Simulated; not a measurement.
# PtSiSc, PBE +U: a self-consistent calculation at fixed positions

Program: an electronic-structure code (development build), plane waves with its own PAW datasets. The cell is a known structure type with other elements put in, at an estimated volume. It was generated, and needn't be a real material.

## Input

Lengths are in Å, energies in eV and positions fractional. Keys for the starting density, mixing and convergence are left out.

```yaml
crystal:
  lattice:
    - [0.0, 2.94065, 2.94065]
    - [2.94065, 0.0, 2.94065]
    - [2.94065, 2.94065, 0.0]
  atoms:
    - { symbol: Pt, position: [0.5, 0.5, 0.5] }
    - { symbol: Si, position: [0.0, 0.0, 0.0] }
    - { symbol: Sc, position: [0.25, 0.25, 0.25] }
kpoints:
  mp_grid: { grid: [5, 5, 5], shift: [0.0, 0.0, 0.0] }
magnetization:
  spin_polarized: false
scf:
  occupations: { method: fermi_dirac }
  lower_state_search: "off"
hamiltonian:
  pseudopotentials: { kind: paw }
  xc: pbe
  hubbard:
    projectors: all-electron-ortho-atomic
    sites: [{ species: Sc, l: d, u_eff: 6.86 }]
basis:
  ecutwfc: 420
```

## Result

- Free energy: -15289.8457 eV per cell, -5096.6152 eV per atom (its zero depends on the PAW datasets)
- Energy extrapolated to zero smearing: -15289.8290 eV per cell
- Valence electrons: 33
- k-points at the start of the run: 10
- Spin: not polarised

Electrons near each atom are the smooth valence density's integral over a sphere (radii in Å: Pt 1.40, Si 1.40, Sc 1.40). The spheres may overlap, only waves up to 11 Å⁻¹ are summed, and the values aren't ionic charges.

| Atom | Electrons |
|---|---|
| Pt 1 | 17.20 |
| Si 2 | 3.50 |
| Sc 3 | 10.11 |

Eigenvalues of the Hubbard occupation matrices (for one spin):

- Sc 3 3d: 0.09 0.09 0.24 0.24 0.24

Long-wave Fourier components of the smooth valence density, as the integral over the cell of the density times exp(-iG·r), in electrons:

| h k l | d, Å | Re | Im |
|---|---|---|---|
| 0 0 1 | 3.396 | -10.6 | -6.89 |
| 0 1 0 | 3.396 | -10.6 | -6.89 |
| 1 0 0 | 3.396 | -10.6 | -6.89 |
| 1 1 1 | 3.396 | -10.6 | 6.89 |
| 0 1 1 | 2.941 | 5.53 | 0.00 |
| 1 0 1 | 2.941 | 5.53 | 0.00 |
| 1 1 0 | 2.941 | 5.53 | 0.00 |
| 0 1 -1 | 2.079 | 11.2 | 0.00 |
| 1 0 -1 | 2.079 | 11.2 | 0.00 |
| 1 1 2 | 2.079 | 11.2 | 0.00 |
| 1 -1 0 | 2.079 | 11.2 | 0.00 |
| 1 2 1 | 2.079 | 11.2 | 0.00 |
| 2 1 1 | 2.079 | 11.2 | 0.00 |
| 0 1 2 | 1.773 | -5.15 | 3.30 |

This state isn't known to be the ground state.
